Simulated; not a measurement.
# Si2Mn, r2SCAN: a self-consistent calculation at fixed positions

Program: an electronic-structure code (development build), plane waves with its own PAW datasets. The cell is a known structure type with other elements put in, at an estimated volume. It was generated, and needn't be a real material.

## Input

Lengths are in Å, energies in eV and positions fractional. Keys for the starting density, mixing and convergence are left out.

```yaml
crystal:
  lattice:
    - [3.496051, 0.0, 0.0]
    - [-1.748026, 3.027674, 0.0]
    - [0.0, 0.0, 3.78429]
  atoms:
    - { symbol: Si, position: [0.3333, 0.6667, 0.5] }
    - { symbol: Si, position: [0.6666, 0.3333, 0.5] }
    - { symbol: Mn, position: [0.0, 0.0, 0.0] }
kpoints:
  mp_grid: { grid: [6, 6, 5], shift: [0.0, 0.0, 0.5] }
magnetization:
  spin_polarized: false
scf:
  occupations: { method: fermi_dirac }
  lower_state_search: "off"
hamiltonian:
  pseudopotentials: { kind: paw }
  xc: r2scan
basis:
  ecutwfc: 500
```

## Result

- Free energy: -5177.1569 eV per cell, -1725.7190 eV per atom (its zero depends on the PAW datasets)
- Energy extrapolated to zero smearing: -5177.0678 eV per cell
- Valence electrons: 23
- k-points at the start of the run: 39
- Spin: not polarised

Electrons near each atom are the smooth valence density's integral over a sphere (radii in Å: Si 1.40, Mn 1.40). The spheres may overlap, only waves up to 11 Å⁻¹ are summed, and the values aren't ionic charges.

| Atom | Electrons |
|---|---|
| Si 1 | 4.48 |
| Si 2 | 4.48 |
| Mn 3 | 14.37 |

Long-wave Fourier components of the smooth valence density, as its integral over the cell times exp(-iG·r), in electrons:

| h k l | d, Å | Re | Im |
|---|---|---|---|
| 0 0 1 | 3.784 | 8.06 | 0.00 |
| 0 1 0 | 3.028 | 9.35 | 0.00 |
| 1 -1 0 | 3.028 | 9.35 | 0.00 |
| 1 0 0 | 3.028 | 9.35 | 0.00 |
| 0 1 1 | 2.364 | 9.21 | 0.00 |
| 0 1 -1 | 2.364 | 9.21 | 0.00 |
| 1 0 1 | 2.364 | 9.21 | 0.00 |
| 1 0 -1 | 2.364 | 9.21 | 0.00 |
| 1 -1 1 | 2.364 | 9.21 | 0.00 |
| 1 -1 -1 | 2.364 | 9.21 | 0.00 |
| 0 0 2 | 1.892 | 7.12 | 0.00 |
| 1 -2 0 | 1.748 | 6.11 | 0.00 |
| 1 1 0 | 1.748 | 6.11 | 0.00 |
| 2 -1 0 | 1.748 | 6.11 | 0.00 |

This state isn't known to be the ground state.
